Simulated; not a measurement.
# Se4Sr3Ta, PBE: a self-consistent calculation at fixed positions

Program: an electronic-structure code (development build), plane waves with its own PAW datasets. The cell is a known structure type with other elements put in, then strained and with its atoms displaced. It was generated, and needn't be a real material.

## Input

Lengths are in Å, energies in eV and positions fractional. Keys for the starting density, mixing and convergence are left out.

```yaml
crystal:
  lattice:
    - [-3.976436, 4.086543, 4.029849]
    - [4.016657, -3.982914, 3.966441]
    - [3.86337, 3.869849, -3.92622]
  atoms:
    - { symbol: Se, position: [0.360473, 0.36169, 0.365959] }
    - { symbol: Se, position: [0.648555, 0.001268, 0.002691] }
    - { symbol: Se, position: [0.000483, 0.998554, 0.633724] }
    - { symbol: Se, position: [0.988628, 0.635747, 0.99412] }
    - { symbol: Sr, position: [0.992481, 0.502067, 0.50017] }
    - { symbol: Sr, position: [0.505069, 0.999989, 0.504596] }
    - { symbol: Sr, position: [0.5028, 0.50622, 0.004668] }
    - { symbol: Ta, position: [0.006332, 0.011123, 0.001781] }
kpoints:
  mp_grid: { grid: [3, 3, 3], shift: [0.0, 0.0, 0.0] }
magnetization:
  spin_polarized: false
scf:
  occupations: { method: tetrahedron }
  lower_state_search: "off"
hamiltonian:
  pseudopotentials: { kind: paw }
  xc: pbe
basis:
  ecutwfc: 420
```

## Result

- Free energy: -42450.4229 eV per cell, -5306.3029 eV per atom (its zero depends on the PAW datasets)
- Valence electrons: 107
- k-points at the start of the run: 14
- Spin: not polarised

Electrons near each atom are the smooth valence density's integral over a sphere (radii in Å: Se 1.40, Sr 1.40, Ta 1.40). The spheres may overlap, only waves up to 11 Å⁻¹ are summed, and the values aren't ionic charges.

| Atom | Electrons |
|---|---|
| Se 1 | 15.09 |
| Se 2 | 15.08 |
| Se 3 | 15.10 |
| Se 4 | 15.05 |
| Sr 5 | 8.00 |
| Sr 6 | 7.99 |
| Sr 7 | 7.99 |
| Ta 8 | 11.30 |

Long-wave Fourier components of the smooth valence density, as its integral over the cell times exp(-iG·r), in electrons:

| h k l | d, Å | Re | Im |
|---|---|---|---|
| 1 0 0 | 5.713 | 13.8 | 1.81 |
| 1 -1 0 | 5.678 | 14.2 | 0.20 |
| 0 1 0 | 5.641 | 12.8 | -0.46 |
| 1 0 -1 | 5.581 | 13.1 | 0.94 |
| 0 1 -1 | 5.565 | 12.9 | 0.04 |
| 0 0 1 | 5.518 | 12.3 | 0.16 |
| 1 1 -1 | 3.997 | -5.99 | -0.89 |
| 1 -1 1 | 3.976 | -4.88 | -0.02 |
| 1 -1 -1 | 3.939 | -6.45 | 1.23 |
| 2 -1 0 | 3.299 | -3.23 | -30.9 |
| 2 0 -1 | 3.285 | -4.45 | -28.4 |
| 1 1 0 | 3.277 | -3.41 | 27.8 |
| 2 -1 -1 | 3.263 | -3.92 | -27.9 |
| 1 -2 0 | 3.258 | -3.28 | 29.8 |

This state isn't known to be the ground state.
